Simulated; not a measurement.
# Er3Sb2, PBE: a self-consistent calculation at fixed positions

Program: an electronic-structure code (development build), plane waves with its own PAW datasets. The cell is a known structure type with other elements put in, then strained and with its atoms displaced. It was generated, and needn't be a real material.

## Input

Lengths are in Å, energies in eV and positions fractional. Keys for the starting density, mixing and convergence are left out.

```yaml
crystal:
  lattice:
    - [4.914622, -0.014326, -0.017177]
    - [-2.469718, 4.266051, -0.016866]
    - [-0.028258, -0.048354, 8.062471]
  atoms:
    - { symbol: Er, position: [0.343231, 0.660438, 0.632139] }
    - { symbol: Er, position: [0.653021, 0.335776, 0.375988] }
    - { symbol: Sb, position: [0.675924, 0.354853, 0.746616] }
    - { symbol: Sb, position: [0.360346, 0.684875, 0.246799] }
    - { symbol: Er, position: [0.002983, 0.989385, 0.998207] }
kpoints:
  mp_grid: { grid: [4, 4, 3], shift: [0.5, 0.5, 0.5] }
magnetization:
  spin_polarized: false
scf:
  occupations: { method: fermi_dirac }
  lower_state_search: "off"
hamiltonian:
  pseudopotentials: { kind: paw }
  xc: pbe
basis:
  ecutwfc: 420
```

## Result

- Free energy: -49231.3357 eV per cell, -9846.2671 eV per atom (its zero depends on the PAW datasets)
- Energy extrapolated to zero smearing: -49230.4752 eV per cell
- Valence electrons: 96
- k-points at the start of the run: 24
- Spin: not polarised

Electrons near each atom are the smooth valence density's integral over a sphere (radii in Å: Er 1.40, Sb 1.40). The spheres may overlap, only waves up to 11 Å⁻¹ are summed, and the values aren't ionic charges.

| Atom | Electrons |
|---|---|
| Er 1 | 20.07 |
| Er 2 | 20.06 |
| Sb 3 | 13.32 |
| Sb 4 | 13.29 |
| Er 5 | 19.86 |

Long-wave Fourier components of the smooth valence density, as its integral over the cell times exp(-iG·r), in electrons:

| h k l | d, Å | Re | Im |
|---|---|---|---|
| 0 0 1 | 8.062 | -7.96 | 0.95 |
| 1 -1 0 | 4.268 | -6.96 | -1.60 |
| 0 1 0 | 4.259 | -12.4 | 2.39 |
| 1 0 0 | 4.246 | -14.6 | 0.87 |
| 0 0 2 | 4.031 | -6.40 | -0.48 |
| 0 1 -1 | 3.784 | 30.7 | 4.80 |
| 1 0 -1 | 3.776 | 27.3 | -3.16 |
| 1 -1 -1 | 3.772 | 28.4 | -0.62 |
| 1 -1 1 | 3.772 | 23.1 | -0.30 |
| 0 1 1 | 3.747 | 26.2 | -0.53 |
| 1 0 1 | 3.738 | 31.3 | 1.08 |
| 0 1 -2 | 2.945 | -0.70 | -2.35 |
| 1 0 -2 | 2.941 | 48.2 | -0.52 |
| 1 -1 -2 | 2.931 | -3.70 | -3.11 |

This state isn't known to be the ground state.
